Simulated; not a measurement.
# Al4Ce2, PBE0: a self-consistent calculation at fixed positions

Program: an electronic-structure code (development build), plane waves with its own PAW datasets. The cell is a known structure type with other elements put in, at an estimated volume. It was generated, and needn't be a real material.

## Input

Lengths are in Å, energies in eV and positions fractional. Keys for the starting density, mixing and convergence are left out.

```yaml
crystal:
  lattice:
    - [0.0, 4.049032, 0.0]
    - [4.049032, 0.0, 0.0]
    - [2.024516, 2.024516, -6.819878]
  atoms:
    - { symbol: Al, position: [0.415, 0.415, 0.17] }
    - { symbol: Al, position: [0.165, 0.665, 0.67] }
    - { symbol: Al, position: [0.335, 0.835, 0.33] }
    - { symbol: Al, position: [0.585, 0.585, 0.83] }
    - { symbol: Ce, position: [0.0, 0.0, 0.0] }
    - { symbol: Ce, position: [0.75, 0.25, 0.5] }
kpoints:
  mp_grid: { grid: [3, 3, 2], shift: [0, 0, 0] }
magnetization:
  spin_polarized: false
scf:
  occupations: { method: fermi_dirac }
hamiltonian:
  pseudopotentials: { kind: paw }
  xc: pbe0
basis:
  ecutwfc: 420
```

## Result

The hybrid ran on the mesh above. Its free energy and density were then corrected to a 5×5×3 mesh, by adding the change that a PBE run showed between the two meshes.

- Free energy: -15307.1943 eV per cell, -2551.1991 eV per atom (its zero depends on the PAW datasets)
- Valence electrons: 36
- k-points at the start of the run: 8
- Spin: not polarised

Electrons near each atom are the smooth valence density's integral over a sphere (radii in Å: Al 1.40, Ce 1.40). The spheres may overlap, only waves up to 11 Å⁻¹ are summed, and the values aren't ionic charges.

| Atom | Electrons |
|---|---|
| Al 1 | 2.68 |
| Al 2 | 2.68 |
| Al 3 | 2.68 |
| Al 4 | 2.68 |
| Ce 5 | 9.33 |
| Ce 6 | 9.33 |

Long-wave Fourier components of the smooth valence density, as its integral over the cell times exp(-iG·r), in electrons:

| h k l | d, Å | Re | Im |
|---|---|---|---|
| 0 1 0 | 3.882 | 4.41 | -4.41 |
| 0 1 1 | 3.882 | 4.43 | 4.43 |
| 1 0 0 | 3.882 | 4.41 | 4.41 |
| 1 0 1 | 3.882 | 4.43 | -4.43 |
| 0 0 2 | 3.410 | 8.91 | 0.00 |
| 0 1 2 | 3.024 | 4.42 | -4.42 |
| 0 1 -1 | 3.024 | 4.42 | 4.42 |
| 1 0 2 | 3.024 | 4.42 | 4.42 |
| 1 0 -1 | 3.024 | 4.42 | -4.42 |
| 1 1 0 | 2.640 | 7.15 | 0.00 |
| 1 1 2 | 2.640 | 7.10 | 0.00 |
| 1 -1 1 | 2.640 | 7.14 | 0.00 |
| 1 -1 -1 | 2.640 | 7.14 | 0.00 |
| 0 1 3 | 2.262 | 2.15 | 2.15 |

This state isn't known to be the ground state.
